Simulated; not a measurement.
# Pt3La, PBE: a self-consistent calculation at fixed positions

Program: an electronic-structure code (development build), plane waves with its own PAW datasets. The system is an isolated atom, molecule or cluster in a periodic box.

## Input

Lengths are in Å, energies in eV and positions fractional. Keys for the starting density, mixing and convergence are left out.

```yaml
crystal:
  lattice:
    - [11.294216, 0.0, 0.0]
    - [0.0, 10.513448, 0.0]
    - [0.0, 0.0, 10.760897]
  atoms:
    - { symbol: Pt, position: [0.550622649, 0.531939908, 0.382723628] }
    - { symbol: La, position: [0.439834537, 0.608268434, 0.617276372] }
    - { symbol: Pt, position: [0.364651189, 0.391731566, 0.463056356] }
    - { symbol: Pt, position: [0.635348811, 0.422078964, 0.60283205] }
kpoints:
  mp_grid: { grid: [1, 1, 1], shift: [0.0, 0.0, 0.0] }
magnetization:
  spin_polarized: false
scf:
  occupations: { method: fermi_dirac }
  lower_state_search: "off"
hamiltonian:
  pseudopotentials: { kind: paw }
  xc: pbe
total_charge: -1
basis:
  ecutwfc: 420
```

## Result

- Free energy: -43813.7155 eV per cell, -10953.4289 eV per atom (its zero depends on the PAW datasets)
- Energy extrapolated to zero smearing: -43813.5478 eV per cell
- Valence electrons: 66
- k-points at the start of the run: 1
- Spin: not polarised

Electrons near each atom are the smooth valence density's integral over a sphere (radii in Å: Pt 1.40, La 1.40). The spheres may overlap, only waves up to 11 Å⁻¹ are summed, and the values aren't ionic charges.

| Atom | Electrons |
|---|---|
| Pt 1 | 16.75 |
| La 2 | 8.23 |
| Pt 3 | 16.73 |
| Pt 4 | 16.71 |

Long-wave Fourier components of the smooth valence density, as its integral over the cell times exp(-iG·r), in electrons:

| h k l | d, Å | Re | Im |
|---|---|---|---|
| 1 0 0 | 11.294 | -49.0 | 1.93 |
| 0 0 1 | 10.761 | -51.3 | 1.29 |
| 0 1 0 | 10.513 | -53.9 | -9.78 |
| 1 0 1 | 7.791 | 32.7 | 1.81 |
| 1 0 -1 | 7.791 | 42.6 | -0.20 |
| 1 1 0 | 7.695 | 39.3 | -0.07 |
| 1 -1 0 | 7.695 | 41.6 | -7.77 |
| 0 1 1 | 7.520 | 42.8 | 10.3 |
| 0 1 -1 | 7.520 | 40.8 | 9.51 |
| 1 1 1 | 6.260 | -25.3 | 1.31 |
| 1 1 -1 | 6.260 | -32.1 | -8.23 |
| 1 -1 1 | 6.260 | -28.9 | -3.44 |
| 1 -1 -1 | 6.260 | -37.6 | 15.1 |
| 2 0 0 | 5.647 | 14.1 | -3.98 |

This state isn't known to be the ground state.
